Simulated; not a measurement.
# NaScPb2, BLYP: a self-consistent calculation at fixed positions

Program: an electronic-structure code (development build), plane waves with its own PAW datasets. The cell is a known structure type with other elements put in, at an estimated volume. It was generated, and needn't be a real material.

## Input

Lengths are in Å, energies in eV and positions fractional. Keys for the starting density, mixing and convergence are left out.

```yaml
crystal:
  lattice:
    - [4.166639, 0.0, 0.0]
    - [-2.08332, 3.608416, 0.0]
    - [-2.08332, 1.202805, 7.413503]
  atoms:
    - { symbol: Na, position: [0.0, 0.0, 0.0] }
    - { symbol: Sc, position: [0.5, 0.5, 0.5] }
    - { symbol: Pb, position: [0.2401, 0.7599, 0.7203] }
    - { symbol: Pb, position: [0.7599, 0.2401, 0.2797] }
kpoints:
  mp_grid: { grid: [5, 5, 3], shift: [0.0, 0.0, 0.5] }
magnetization:
  spin_polarized: false
scf:
  occupations: { method: fermi_dirac }
  lower_state_search: "off"
hamiltonian:
  pseudopotentials: { kind: paw }
  xc: blyp
basis:
  ecutwfc: 420
```

## Result

- Free energy: -27500.2605 eV per cell, -6875.0651 eV per atom (its zero depends on the PAW datasets)
- Energy extrapolated to zero smearing: -27500.1557 eV per cell
- Valence electrons: 48
- k-points at the start of the run: 24
- Spin: not polarised

Electrons near each atom are the smooth valence density's integral over a sphere (radii in Å: Na 1.40, Sc 1.40, Pb 1.40). The spheres may overlap, only waves up to 11 Å⁻¹ are summed, and the values aren't ionic charges.

| Atom | Electrons |
|---|---|
| Na 1 | 8.30 |
| Sc 2 | 9.64 |
| Pb 3 | 12.17 |
| Pb 4 | 12.17 |

Long-wave Fourier components of the smooth valence density, as its integral over the cell times exp(-iG·r), in electrons:

| h k l | d, Å | Re | Im |
|---|---|---|---|
| 0 0 1 | 7.413 | -6.07 | 0.00 |
| 0 0 2 | 3.707 | -2.39 | 0.00 |
| 0 1 0 | 3.562 | 0.96 | 0.00 |
| 1 0 0 | 3.562 | 0.96 | 0.00 |
| 1 -1 -1 | 3.562 | 0.96 | 0.00 |
| 0 1 1 | 3.432 | -2.90 | 0.00 |
| 1 0 -1 | 3.432 | -2.90 | 0.00 |
| 1 -1 0 | 3.432 | -2.90 | 0.00 |
| 0 1 -1 | 3.027 | 27.6 | 0.00 |
| 1 -1 -2 | 3.027 | 27.6 | 0.00 |
| 1 0 1 | 3.027 | 27.6 | 0.00 |
| 0 1 2 | 2.802 | 4.73 | 0.00 |
| 1 0 -2 | 2.802 | 4.73 | 0.00 |
| 1 -1 1 | 2.802 | 4.74 | 0.00 |

This state isn't known to be the ground state.
